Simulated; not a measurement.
# Bi19Li19, r2SCAN: a self-consistent calculation at fixed positions

Program: an electronic-structure code (development build), plane waves with its own PAW datasets. The cell is a slab in vacuum. It was generated, and needn't be a real material.

## Input

Lengths are in Å, energies in eV and positions fractional. Keys for the starting density, mixing and convergence are left out.

```yaml
crystal:
  lattice:
    - [3.503553, 0.0, 0.0]
    - [0.031233, 4.919792, 0.0]
    - [0.0, 0.0, 61.68541168]
  atoms:
    - { symbol: Bi, position: [0.493808, 0.769909, 0.14004313] }
    - { symbol: Bi, position: [0.472835, 0.209095, 0.17969311] }
    - { symbol: Bi, position: [0.453618, 0.758522, 0.21983584] }
    - { symbol: Bi, position: [0.553866, 0.232916, 0.25806908] }
    - { symbol: Bi, position: [0.48967, 0.764696, 0.30006248] }
    - { symbol: Bi, position: [0.513031, 0.216844, 0.33847125] }
    - { symbol: Bi, position: [0.515483, 0.80515, 0.38127637] }
    - { symbol: Bi, position: [0.40367, 0.258563, 0.41516762] }
    - { symbol: Bi, position: [0.400535, 0.790368, 0.45483899] }
    - { symbol: Bi, position: [0.482887, 0.248268, 0.49427067] }
    - { symbol: Bi, position: [0.523679, 0.82532, 0.53836868] }
    - { symbol: Bi, position: [0.468626, 0.238575, 0.57730673] }
    - { symbol: Bi, position: [0.528774, 0.76381, 0.61413571] }
    - { symbol: Bi, position: [0.38877, 0.270156, 0.65684104] }
    - { symbol: Bi, position: [0.409953, 0.79558, 0.70073144] }
    - { symbol: Bi, position: [0.50034, 0.337185, 0.73729489] }
    - { symbol: Bi, position: [0.458952, 0.863256, 0.78272677] }
    - { symbol: Bi, position: [0.481954, 0.276416, 0.81891866] }
    - { symbol: Bi, position: [0.440187, 0.789078, 0.86220405] }
    - { symbol: Li, position: [0.989142, 0.252764, 0.13779595] }
    - { symbol: Li, position: [0.908881, 0.789524, 0.17524598] }
    - { symbol: Li, position: [0.02657, 0.283893, 0.21926112] }
    - { symbol: Li, position: [0.99164, 0.744913, 0.2569945] }
    - { symbol: Li, position: [0.983795, 0.249786, 0.29621857] }
    - { symbol: Li, position: [0.021708, 0.84471, 0.33684067] }
    - { symbol: Li, position: [0.940726, 0.228992, 0.37477809] }
    - { symbol: Li, position: [0.97819, 0.786862, 0.41475419] }
    - { symbol: Li, position: [0.014375, 0.288557, 0.45512769] }
    - { symbol: Li, position: [0.03108, 0.829575, 0.49550475] }
    - { symbol: Li, position: [0.972967, 0.286037, 0.53417103] }
    - { symbol: Li, position: [0.945138, 0.780129, 0.57796342] }
    - { symbol: Li, position: [0.961257, 0.296767, 0.61434243] }
    - { symbol: Li, position: [0.932797, 0.788611, 0.65238856] }
    - { symbol: Li, position: [0.884114, 0.296143, 0.6991953] }
    - { symbol: Li, position: [0.999412, 0.867666, 0.7404429] }
    - { symbol: Li, position: [0.910629, 0.297381, 0.77835894] }
    - { symbol: Li, position: [0.961077, 0.800218, 0.81794387] }
    - { symbol: Li, position: [0.96768, 0.317486, 0.85533687] }
kpoints:
  mp_grid: { grid: [5, 4, 1], shift: [0.5, 0.5, 0.0] }
magnetization:
  spin_polarized: false
scf:
  occupations: { method: fermi_dirac }
  lower_state_search: "off"
hamiltonian:
  pseudopotentials: { kind: paw }
  xc: r2scan
efield:
  axis: 3
  dipole_correction: true
basis:
  ecutwfc: 500
```

## Result

- Free energy: -239717.3086 eV per cell, -6308.3502 eV per atom (its zero depends on the PAW datasets)
- Energy extrapolated to zero smearing: -239717.1137 eV per cell
- Valence electrons: 342
- k-points at the start of the run: 10
- Spin: not polarised

Electrons near each atom are the smooth valence density's integral over a sphere (radii in Å: Bi 1.40, Li 1.40). The spheres may overlap, only waves up to 11 Å⁻¹ are summed, and the values aren't ionic charges.

| Atom | Electrons |
|---|---|
| Bi 1 | 12.90 |
| Bi 2 | 12.89 |
| Bi 3 | 12.90 |
| Bi 4 | 12.92 |
| Bi 5 | 12.89 |
| Bi 6 | 12.97 |
| Bi 7 | 12.97 |
| Bi 8 | 12.93 |
| Bi 9 | 12.91 |
| Bi 10 | 12.92 |
| Bi 11 | 12.91 |
| Bi 12 | 12.92 |
| Bi 13 | 12.95 |
| Bi 14 | 12.86 |
| Bi 15 | 12.86 |
| Bi 16 | 12.92 |
| Bi 17 | 12.96 |
| Bi 18 | 12.91 |
| Bi 19 | 12.81 |
| Li 20 | 2.51 |
| Li 21 | 2.84 |
| Li 22 | 2.70 |
| Li 23 | 2.68 |
| Li 24 | 2.66 |
| Li 25 | 2.91 |
| Li 26 | 2.83 |
| Li 27 | 2.85 |
| Li 28 | 2.72 |
| Li 29 | 2.73 |
| Li 30 | 2.63 |
| Li 31 | 2.79 |
| Li 32 | 2.71 |
| Li 33 | 2.62 |
| Li 34 | 2.67 |
| Li 35 | 2.64 |
| Li 36 | 2.70 |
| Li 37 | 2.71 |
| Li 38 | 2.61 |

Long-wave Fourier components of the smooth valence density, as its integral over the cell times exp(-iG·r), in electrons:

| h k l | d, Å | Re | Im |
|---|---|---|---|
| 0 0 1 | 61.685 | -98.1 | -3.01 |
| 0 0 2 | 30.843 | -70.4 | 2.25 |
| 0 0 3 | 20.562 | -37.8 | -0.61 |
| 0 0 4 | 15.421 | -7.23 | -0.05 |
| 0 0 5 | 12.337 | 22.3 | 0.64 |
| 0 0 6 | 10.281 | 17.9 | 0.27 |
| 0 0 7 | 8.812 | 22.2 | -0.63 |
| 0 0 8 | 7.711 | 3.20 | 2.37 |
| 0 0 9 | 6.854 | -10.9 | -4.87 |
| 0 0 10 | 6.168 | -7.45 | -3.12 |
| 0 0 11 | 5.608 | -15.3 | 4.75 |
| 0 0 12 | 5.141 | -8.06 | 12.1 |
| 0 1 0 | 4.920 | 29.8 | 4.98 |
| 0 1 1 | 4.904 | -8.47 | 1.96 |

This state isn't known to be the ground state.
